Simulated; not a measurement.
# Fe2Al2F10, PBE: a self-consistent calculation at fixed positions

Program: an electronic-structure code (development build), plane waves with its own PAW datasets. The cell is a known structure type with other elements put in, then strained and with its atoms displaced. It was generated, and needn't be a real material.

## Input

Lengths are in Å, energies in eV and positions fractional. Keys for the starting density, mixing and convergence are left out.

```yaml
crystal:
  lattice:
    - [3.591386, 0.129175, 0.000599]
    - [1.618098, -4.865118, 0.091353]
    - [-0.001594, 0.176249, -9.712814]
  atoms:
    - { symbol: Fe, position: [0.498485, 0.002468, 0.997558] }
    - { symbol: Fe, position: [0.485514, 0.987382, 0.497724] }
    - { symbol: Al, position: [0.209178, 0.58239, 0.755259] }
    - { symbol: Al, position: [0.781537, 0.420517, 0.253156] }
    - { symbol: F, position: [0.327573, 0.350389, 0.878794] }
    - { symbol: F, position: [0.656454, 0.669645, 0.382486] }
    - { symbol: F, position: [0.665828, 0.659937, 0.123697] }
    - { symbol: F, position: [0.302058, 0.355764, 0.626692] }
    - { symbol: F, position: [0.102362, 0.839509, 0.876861] }
    - { symbol: F, position: [0.947038, 0.138291, 0.385706] }
    - { symbol: F, position: [0.90625, 0.149248, 0.12069] }
    - { symbol: F, position: [0.074658, 0.850486, 0.620875] }
    - { symbol: F, position: [0.681266, 0.630643, 0.738255] }
    - { symbol: F, position: [0.33151, 0.377132, 0.248145] }
kpoints:
  mp_grid: { grid: [5, 4, 2], shift: [0.0, 0.5, 0.0] }
magnetization:
  spin_polarized: false
scf:
  occupations: { method: fermi_dirac }
  lower_state_search: "off"
hamiltonian:
  pseudopotentials: { kind: paw }
  xc: pbe
basis:
  ecutwfc: 420
```

## Result

- Free energy: -18125.1923 eV per cell, -1294.6566 eV per atom (its zero depends on the PAW datasets)
- Energy extrapolated to zero smearing: -18124.9981 eV per cell
- Valence electrons: 108
- k-points at the start of the run: 20
- Spin: not polarised

Electrons near each atom are the smooth valence density's integral over a sphere (radii in Å: Fe 1.40, Al 1.40, F 0.96). The spheres may overlap, only waves up to 11 Å⁻¹ are summed, and the values aren't ionic charges.

| Atom | Electrons |
|---|---|
| Fe 1 | 14.97 |
| Fe 2 | 15.17 |
| Al 3 | 5.83 |
| Al 4 | 4.88 |
| F 5 | 6.78 |
| F 6 | 6.80 |
| F 7 | 6.76 |
| F 8 | 6.80 |
| F 9 | 6.77 |
| F 10 | 6.70 |
| F 11 | 6.73 |
| F 12 | 6.71 |
| F 13 | 6.83 |
| F 14 | 6.84 |

Long-wave Fourier components of the smooth valence density, as its integral over the cell times exp(-iG·r), in electrons:

| h k l | d, Å | Re | Im |
|---|---|---|---|
| 0 0 1 | 9.708 | -0.67 | 0.54 |
| 0 1 0 | 4.918 | 16.5 | 2.46 |
| 0 0 2 | 4.854 | 14.2 | -0.32 |
| 0 1 -1 | 4.453 | 8.89 | -0.99 |
| 0 1 1 | 4.324 | -9.76 | -3.08 |
| 0 1 -2 | 3.520 | 34.1 | -1.29 |
| 1 0 0 | 3.449 | -19.7 | -2.83 |
| 0 1 2 | 3.393 | 33.4 | 2.33 |
| 1 1 0 | 3.292 | -16.9 | -2.14 |
| 1 0 1 | 3.260 | 11.1 | 2.31 |
| 1 0 -1 | 3.239 | -13.7 | -0.38 |
| 0 0 3 | 3.236 | 0.20 | -0.92 |
| 1 1 -1 | 3.132 | 11.1 | 4.12 |
| 1 1 1 | 3.104 | -9.52 | 2.57 |

This state isn't known to be the ground state.
